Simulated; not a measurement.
# Mn2W2O8, PBE +U: a self-consistent calculation at fixed positions

Program: an electronic-structure code (development build), plane waves with its own PAW datasets. The cell is strained, with displaced atoms. It was generated, and needn't be a real material.

## Input

Lengths are in Å, energies in eV and positions fractional. Keys for the starting density, mixing and convergence are left out.

```yaml
crystal:
  lattice:
    - [4.673569, -0.008376, -0.020958]
    - [-0.00999, 5.603066, 0.005181]
    - [-0.117807, 0.004663, 4.90426]
  atoms:
    - { symbol: Mn, position: [0.503038, 0.68278, 0.248437], spin: 4.5 }
    - { symbol: Mn, position: [0.510492, 0.317871, 0.758545], spin: -4.5 }
    - { symbol: W, position: [0.982511, 0.178622, 0.245389], spin: 1.0 }
    - { symbol: W, position: [0.994158, 0.820818, 0.73673], spin: -1.0 }
    - { symbol: O, position: [0.191984, 0.108898, 0.94691], spin: 0.0 }
    - { symbol: O, position: [0.799933, 0.101644, 0.551567], spin: 0.0 }
    - { symbol: O, position: [0.781884, 0.884657, 0.06293], spin: 0.0 }
    - { symbol: O, position: [0.2123, 0.890596, 0.444616], spin: 0.0 }
    - { symbol: O, position: [0.243588, 0.378723, 0.393945], spin: 0.0 }
    - { symbol: O, position: [0.738875, 0.374791, 0.103663], spin: 0.0 }
    - { symbol: O, position: [0.74442, 0.625386, 0.593126], spin: 0.0 }
    - { symbol: O, position: [0.253905, 0.624199, 0.899089], spin: 0.0 }
kpoints:
  mp_grid: { grid: [4, 3, 4], shift: [0.0, 0.0, 0.0] }
magnetization:
  spin_polarized: true
scf:
  occupations: { method: tetrahedron }
hamiltonian:
  pseudopotentials: { kind: paw }
  xc: pbe
  hubbard:
    projectors: all-electron-ortho-atomic
    sites:
      - { species: Mn, l: d, u_eff: 4.68 }
      - { species: W, l: d, u_eff: 2.54 }
basis:
  ecutwfc: 420
```

## Result

- Free energy: -33101.4297 eV per cell, -2758.4525 eV per atom (its zero depends on the PAW datasets)
- Valence electrons: 106
- k-points at the start of the run: 26
- Spin: collinear
- Total spin moment of the cell: about 0.0 μB

Electrons near each atom are the smooth valence density's integral over a sphere (radii in Å: Mn 1.40, W 1.40, O 0.95). The spheres may overlap, only waves up to 11 Å⁻¹ are summed, and the values aren't ionic charges. The spin moments are the program's own, from other spheres that don't overlap.

| Atom | Electrons | Spin moment, μB |
|---|---|---|
| Mn 1 | 14.53 | 3.97 |
| Mn 2 | 14.27 | -4.05 |
| W 3 | 14.30 | -0.01 |
| W 4 | 14.01 | 0.03 |
| O 5 | 5.89 | -0.01 |
| O 6 | 5.95 | 0.00 |
| O 7 | 5.86 | 0.01 |
| O 8 | 5.89 | 0.00 |
| O 9 | 5.82 | 0.00 |
| O 10 | 5.94 | 0.00 |
| O 11 | 5.91 | 0.00 |
| O 12 | 5.82 | 0.00 |

Long-wave Fourier components of the smooth valence density, as its integral over the cell times exp(-iG·r), in electrons:

| h k l | d, Å | Re | Im |
|---|---|---|---|
| 0 1 0 | 5.603 | 0.18 | 0.54 |
| 0 0 1 | 4.904 | 0.06 | -0.96 |
| 1 0 0 | 4.672 | 0.74 | 2.57 |
| 0 1 1 | 3.693 | 0.58 | -1.59 |
| 0 1 -1 | 3.687 | -1.97 | -1.65 |
| 1 -1 0 | 3.594 | 20.2 | 1.14 |
| 1 1 0 | 3.582 | 21.8 | -0.36 |
| 1 0 -1 | 3.432 | -1.95 | -0.33 |
| 1 0 1 | 3.335 | -1.01 | 0.19 |
| 1 -1 -1 | 2.931 | -29.9 | 0.10 |
| 1 1 -1 | 2.921 | 29.5 | -0.63 |
| 1 -1 1 | 2.868 | 30.0 | 0.41 |
| 1 1 1 | 2.864 | -28.4 | 0.17 |
| 0 2 0 | 2.801 | -17.8 | 0.18 |

This state isn't known to be the ground state.
